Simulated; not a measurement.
# Bi2Be2O6, Hartree-Fock: a self-consistent calculation at fixed positions

Program: an electronic-structure code (development build), plane waves with its own PAW datasets. The cell is a known structure type with other elements put in, then strained and with its atoms displaced. It was generated, and needn't be a real material.

## Input

Lengths are in Å, energies in eV and positions fractional. Keys for the starting density, mixing and convergence are left out.

```yaml
crystal:
  lattice:
    - [5.40121, 0.045874, -0.035561]
    - [0.045874, 5.530018, 0.010546]
    - [-0.025202, 0.007474, 3.879004]
  atoms:
    - { symbol: Bi, position: [0.9916, 0.994046, 0.011391] }
    - { symbol: Bi, position: [0.505013, 0.508047, 0.99357] }
    - { symbol: Be, position: [0.004758, 0.508523, 0.49505] }
    - { symbol: Be, position: [0.488754, 9.0e-06, 0.495974] }
    - { symbol: O, position: [0.01439, 0.996072, 0.51452] }
    - { symbol: O, position: [0.505432, 0.495936, 0.492196] }
    - { symbol: O, position: [0.272257, 0.772599, 0.988333] }
    - { symbol: O, position: [0.22859, 0.273155, 0.012765] }
    - { symbol: O, position: [0.733857, 0.225314, 0.970238] }
    - { symbol: O, position: [0.763236, 0.71746, 0.000731] }
kpoints:
  mp_grid: { grid: [2, 2, 3], shift: [0, 0, 0] }
magnetization:
  spin_polarized: false
scf:
  occupations: { method: fermi_dirac, width: 0.0491 }
hamiltonian:
  pseudopotentials: { kind: paw }
  xc: hf
basis:
  ecutwfc: 420
```

## Result

The hybrid ran on the mesh above. Its free energy and density were then corrected to a 4×3×5 mesh, by adding the change that a PBE run showed between the two meshes.

- Free energy: -28035.8705 eV per cell, -2803.5871 eV per atom (its zero depends on the PAW datasets)
- Valence electrons: 70
- k-points at the start of the run: 8
- Spin: not polarised

Electrons near each atom are the smooth valence density's integral over a sphere (radii in Å: Bi 1.40, Be 1.31, O 0.95). The spheres may overlap, only waves up to 11 Å⁻¹ are summed, and the values aren't ionic charges.

| Atom | Electrons |
|---|---|
| Bi 1 | 13.86 |
| Bi 2 | 14.05 |
| Be 3 | 0.83 |
| Be 4 | 0.87 |
| O 5 | 5.98 |
| O 6 | 5.99 |
| O 7 | 6.01 |
| O 8 | 5.91 |
| O 9 | 6.00 |
| O 10 | 6.04 |

Long-wave Fourier components of the smooth valence density, as its integral over the cell times exp(-iG·r), in electrons:

| h k l | d, Å | Re | Im |
|---|---|---|---|
| 0 1 0 | 5.529 | -0.28 | 0.99 |
| 1 0 0 | 5.400 | -0.20 | 0.59 |
| 1 1 0 | 3.896 | 28.0 | -0.99 |
| 0 0 1 | 3.879 | 28.2 | 0.79 |
| 1 -1 0 | 3.831 | 27.7 | -0.37 |
| 0 1 1 | 3.181 | -0.12 | 0.70 |
| 1 0 -1 | 3.170 | 0.77 | 1.36 |
| 0 1 -1 | 3.169 | -0.45 | 0.71 |
| 1 0 1 | 3.131 | -0.90 | 0.54 |
| 0 2 0 | 2.765 | 6.59 | -0.34 |
| 1 1 -1 | 2.758 | 5.33 | -1.67 |
| 1 -1 -1 | 2.742 | 5.31 | 2.69 |
| 1 1 1 | 2.740 | 5.23 | 1.21 |
| 1 -1 1 | 2.709 | 5.35 | -0.33 |

This state isn't known to be the ground state.
